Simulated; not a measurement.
# LuH2, PBE: a self-consistent calculation at fixed positions

Program: an electronic-structure code (development build), plane waves with its own PAW datasets. The cell is strained, with displaced atoms. It was generated, and needn't be a real material.

## Input

Lengths are in Å, energies in eV and positions fractional. Keys for the starting density, mixing and convergence are left out.

```yaml
crystal:
  lattice:
    - [-0.064484, 2.392706, 2.348833]
    - [2.643405, -0.241523, 2.525872]
    - [2.415208, 2.341548, -0.013325]
  atoms:
    - { symbol: Lu, position: [0.958433, 0.011086, 0.025561] }
    - { symbol: H, position: [0.227915, 0.287137, 0.235195] }
    - { symbol: H, position: [0.755536, 0.724804, 0.793397] }
kpoints:
  mp_grid: { grid: [6, 6, 6], shift: [0.0, 0.0, 0.0] }
magnetization:
  spin_polarized: false
scf:
  occupations: { method: fermi_dirac }
  lower_state_search: "off"
hamiltonian:
  pseudopotentials: { kind: paw }
  xc: pbe
basis:
  ecutwfc: 420
```

## Result

- Free energy: -14765.9020 eV per cell, -4921.9673 eV per atom (its zero depends on the PAW datasets)
- Energy extrapolated to zero smearing: -14765.8920 eV per cell
- Valence electrons: 27
- k-points at the start of the run: 112
- Spin: not polarised

Electrons near each atom are the smooth valence density's integral over a sphere (radii in Å: Lu 1.40, H 0.66). The spheres may overlap, only waves up to 11 Å⁻¹ are summed, and the values aren't ionic charges.

| Atom | Electrons |
|---|---|
| Lu 1 | 23.01 |
| H 2 | 0.71 |
| H 3 | 0.71 |

Long-wave Fourier components of the smooth valence density, as its integral over the cell times exp(-iG·r), in electrons:

| h k l | d, Å | Re | Im |
|---|---|---|---|
| 0 1 0 | 3.130 | 17.3 | -1.22 |
| 1 0 0 | 2.845 | 16.2 | 4.30 |
| 0 0 1 | 2.780 | 16.4 | -2.64 |
| 1 1 1 | 2.754 | 16.1 | 0.51 |
| 0 1 1 | 2.545 | 13.8 | -3.37 |
| 1 0 1 | 2.471 | 13.8 | 1.57 |
| 1 1 0 | 2.435 | 13.5 | 2.84 |
| 1 -1 0 | 1.881 | 12.0 | 3.90 |
| 1 2 1 | 1.814 | 12.1 | -0.53 |
| 0 1 -1 | 1.800 | 11.9 | 1.06 |
| 1 0 -1 | 1.710 | 10.3 | 4.38 |
| 1 1 2 | 1.681 | 10.8 | -1.43 |
| 2 1 1 | 1.675 | 10.4 | 2.90 |
| 0 2 1 | 1.615 | 9.31 | -2.86 |

This state isn't known to be the ground state.
